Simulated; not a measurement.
# Re2Ag2Te4, PBE with spin-orbit coupling: a self-consistent calculation at fixed positions

Program: an electronic-structure code (development build), plane waves with its own PAW datasets. The cell is a known structure type with other elements put in, at an estimated volume. It was generated, and needn't be a real material.

## Input

Lengths are in Å, energies in eV and positions fractional. Keys for the starting density, mixing and convergence are left out.

```yaml
crystal:
  lattice:
    - [5.13358949, 0.0, 0.0]
    - [0.0, 4.42727011, 0.0]
    - [0.00519946, 0.0, 7.45091724]
  atoms:
    - { symbol: Re, position: [0.0, 0.0, 0.0], spin: 2, spin_axis: [0.0007, 0.0, 1.0] }
    - { symbol: Re, position: [0.0, 0.0, 0.5], spin: 2, spin_axis: [0.0007, 0.0, 1.0] }
    - { symbol: Ag, position: [0.5, 0.5, 0.0] }
    - { symbol: Ag, position: [0.5, 0.5, 0.5] }
    - { symbol: Te, position: [0.6277, 0.0, 0.2509] }
    - { symbol: Te, position: [0.3723, 0.0, 0.7491] }
    - { symbol: Te, position: [0.1089, 0.5, 0.2582] }
    - { symbol: Te, position: [0.8911, 0.5, 0.7418] }
kpoints:
  mp_grid: { grid: [4, 4, 3], shift: [0.0, 0.5, 0.0] }
magnetization:
  noncollinear: true
  spin_orbit: true
scf:
  occupations: { method: gaussian, width: 0.2709 }
hamiltonian:
  pseudopotentials: { kind: paw_fr }
  xc: pbe
basis:
  ecutwfc: 420
```

## Result

- Free energy: -64899.7215 eV per cell, -8112.4652 eV per atom (its zero depends on the PAW datasets)
- Energy extrapolated to zero smearing: -64899.5881 eV per cell
- Valence electrons: 132
- k-points at the start of the run: 14
- Spin: spinor wavefunctions, with every site's spin moment under 0.01 μB

Electrons near each atom are the smooth valence density's integral over a sphere (radii in Å: Re 1.40, Ag 1.40, Te 1.40). The spheres may overlap, only waves up to 11 Å⁻¹ are summed, and the values aren't ionic charges.

| Atom | Electrons |
|---|---|
| Re 1 | 13.44 |
| Re 2 | 13.51 |
| Ag 3 | 18.09 |
| Ag 4 | 18.14 |
| Te 5 | 14.23 |
| Te 6 | 14.23 |
| Te 7 | 14.15 |
| Te 8 | 14.15 |

Long-wave Fourier components of the smooth valence density, as its integral over the cell times exp(-iG·r), in electrons:

| h k l | d, Å | Re | Im |
|---|---|---|---|
| 0 0 1 | 7.451 | -1.64 | 0.00 |
| 1 0 0 | 5.134 | -6.49 | 0.00 |
| 0 1 0 | 4.427 | -8.56 | 0.00 |
| 1 0 1 | 4.229 | 1.21 | 0.00 |
| 1 0 -1 | 4.226 | -2.94 | 0.00 |
| 0 1 1 | 3.806 | 1.01 | 0.00 |
| 0 1 -1 | 3.806 | 1.01 | 0.00 |
| 0 0 2 | 3.725 | 4.99 | 0.00 |
| 1 1 0 | 3.353 | 15.3 | 0.00 |
| 1 -1 0 | 3.353 | 15.3 | 0.00 |
| 1 1 1 | 3.058 | 26.5 | 0.00 |
| 1 -1 1 | 3.058 | 26.5 | 0.00 |
| 1 1 -1 | 3.057 | -24.8 | 0.00 |
| 1 -1 -1 | 3.057 | -24.8 | 0.00 |

This state isn't known to be the ground state.
